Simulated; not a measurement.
# Cd2Ru2S4Cs2, r2SCAN: a self-consistent calculation at fixed positions

Program: an electronic-structure code (development build), plane waves with its own PAW datasets. The cell is a known structure type with other elements put in, at an estimated volume. It was generated, and needn't be a real material.

## Input

Lengths are in Å, energies in eV and positions fractional. Keys for the starting density, mixing and convergence are left out.

```yaml
crystal:
  lattice:
    - [6.457072, 0.0, 0.0]
    - [3.228536, -6.892755, 0.0]
    - [0.0, 0.0, -5.921149]
  atoms:
    - { symbol: Cd, position: [0.75, 0.0, 0.5] }
    - { symbol: Cd, position: [0.25, 0.0, 0.5] }
    - { symbol: Ru, position: [0.5, 0.0, 0.0] }
    - { symbol: Ru, position: [0.0, 0.0, 0.0] }
    - { symbol: S, position: [0.6087, 0.7826, 0.7119] }
    - { symbol: S, position: [0.8913, 0.2174, 0.7119] }
    - { symbol: S, position: [0.3913, 0.2174, 0.2881] }
    - { symbol: S, position: [0.1087, 0.7826, 0.2881] }
    - { symbol: Cs, position: [0.25, 0.5, 0.7719] }
    - { symbol: Cs, position: [0.75, 0.5, 0.2281] }
kpoints:
  mp_grid: { grid: [3, 3, 3], shift: [0.0, 0.5, 0.0] }
magnetization:
  spin_polarized: false
scf:
  occupations: { method: fermi_dirac }
  lower_state_search: "off"
hamiltonian:
  pseudopotentials: { kind: paw }
  xc: r2scan
basis:
  ecutwfc: 500
```

## Result

- Free energy: -43315.4647 eV per cell, -4331.5465 eV per atom (its zero depends on the PAW datasets)
- Energy extrapolated to zero smearing: -43315.2581 eV per cell
- Valence electrons: 114
- k-points at the start of the run: 8
- Spin: not polarised

Electrons near each atom are the smooth valence density's integral over a sphere (radii in Å: Cd 1.40, Ru 1.40, S 1.32, Cs 1.40). The spheres may overlap, only waves up to 11 Å⁻¹ are summed, and the values aren't ionic charges.

| Atom | Electrons |
|---|---|
| Cd 1 | 18.80 |
| Cd 2 | 18.80 |
| Ru 3 | 15.02 |
| Ru 4 | 15.02 |
| S 5 | 5.45 |
| S 6 | 5.45 |
| S 7 | 5.45 |
| S 8 | 5.45 |
| Cs 9 | 6.69 |
| Cs 10 | 6.69 |

Long-wave Fourier components of the smooth valence density, as its integral over the cell times exp(-iG·r), in electrons:

| h k l | d, Å | Re | Im |
|---|---|---|---|
| 0 1 0 | 6.893 | 55.5 | 0.00 |
| 0 0 1 | 5.921 | -10.5 | 0.00 |
| 0 1 1 | 4.492 | -9.78 | 0.00 |
| 0 1 -1 | 4.492 | -9.78 | 0.00 |
| 1 0 1 | 4.161 | -0.05 | 0.00 |
| 1 0 -1 | 4.161 | 0.05 | 0.00 |
| 1 1 1 | 4.161 | 0.05 | 0.00 |
| 1 1 -1 | 4.161 | -0.05 | 0.00 |
| 0 2 0 | 3.446 | 46.2 | 0.00 |
| 2 1 0 | 3.228 | 11.2 | 0.00 |
| 1 2 1 | 3.164 | 16.3 | 0.00 |
| 1 2 -1 | 3.164 | -16.3 | 0.00 |
| 1 -1 1 | 3.164 | -16.3 | 0.00 |
| 1 -1 -1 | 3.164 | 16.3 | 0.00 |

This state isn't known to be the ground state.
